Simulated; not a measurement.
# Cd4Au4Ca4, PBE: a self-consistent calculation at fixed positions

Program: an electronic-structure code (development build), plane waves with its own PAW datasets. The cell is a known structure type with other elements put in, then strained and with its atoms displaced. It was generated, and needn't be a real material.

## Input

Lengths are in Å, energies in eV and positions fractional. Keys for the starting density, mixing and convergence are left out.

```yaml
crystal:
  lattice:
    - [7.273675, 0.141018, -0.066141]
    - [0.083148, 4.192919, -0.089255]
    - [-0.076587, -0.175284, 8.211925]
  atoms:
    - { symbol: Cd, position: [0.130177, 0.261263, 0.070205] }
    - { symbol: Cd, position: [0.369945, 0.783618, 0.566927] }
    - { symbol: Cd, position: [0.643131, 0.246139, 0.438089] }
    - { symbol: Cd, position: [0.856381, 0.743617, 0.93433] }
    - { symbol: Au, position: [0.263999, 0.220284, 0.375217] }
    - { symbol: Au, position: [0.224565, 0.730423, 0.874] }
    - { symbol: Au, position: [0.764047, 0.266025, 0.145569] }
    - { symbol: Au, position: [0.736911, 0.753479, 0.63359] }
    - { symbol: Ca, position: [0.052127, 0.269741, 0.688849] }
    - { symbol: Ca, position: [0.451707, 0.750099, 0.177051] }
    - { symbol: Ca, position: [0.550589, 0.248446, 0.823197] }
    - { symbol: Ca, position: [0.977197, 0.718633, 0.316713] }
kpoints:
  mp_grid: { grid: [3, 4, 3], shift: [0.5, 0.5, 0.5] }
magnetization:
  spin_polarized: false
scf:
  occupations: { method: fermi_dirac }
  lower_state_search: "off"
hamiltonian:
  pseudopotentials: { kind: paw }
  xc: pbe
basis:
  ecutwfc: 420
```

## Result

- Free energy: -92887.9151 eV per cell, -7740.6596 eV per atom (its zero depends on the PAW datasets)
- Energy extrapolated to zero smearing: -92887.8334 eV per cell
- Valence electrons: 196
- k-points at the start of the run: 18
- Spin: not polarised

Electrons near each atom are the smooth valence density's integral over a sphere (radii in Å: Cd 1.40, Au 1.40, Ca 1.40). The spheres may overlap, only waves up to 11 Å⁻¹ are summed, and the values aren't ionic charges.

| Atom | Electrons |
|---|---|
| Cd 1 | 19.00 |
| Cd 2 | 18.99 |
| Cd 3 | 18.99 |
| Cd 4 | 18.98 |
| Au 5 | 18.05 |
| Au 6 | 18.02 |
| Au 7 | 18.02 |
| Au 8 | 18.03 |
| Ca 9 | 8.57 |
| Ca 10 | 8.54 |
| Ca 11 | 8.54 |
| Ca 12 | 8.56 |

Long-wave Fourier components of the smooth valence density, as its integral over the cell times exp(-iG·r), in electrons:

| h k l | d, Å | Re | Im |
|---|---|---|---|
| 0 0 1 | 8.205 | -0.52 | -0.58 |
| 1 0 0 | 7.269 | 1.58 | 0.72 |
| 1 0 -1 | 5.488 | 34.2 | 0.79 |
| 1 0 1 | 5.395 | 32.6 | -1.17 |
| 0 1 0 | 4.188 | -0.46 | -0.19 |
| 0 0 2 | 4.103 | 19.1 | -0.37 |
| 0 1 -1 | 3.795 | 33.4 | 2.00 |
| 1 1 0 | 3.691 | -5.57 | -4.08 |
| 0 1 1 | 3.668 | -48.8 | 2.30 |
| 2 0 0 | 3.634 | -40.0 | -4.05 |
| 1 0 -2 | 3.599 | -16.4 | -3.27 |
| 1 -1 0 | 3.569 | -6.79 | -3.03 |
| 1 0 2 | 3.547 | 12.1 | -0.37 |
| 1 1 -1 | 3.425 | 2.72 | 7.17 |

This state isn't known to be the ground state.
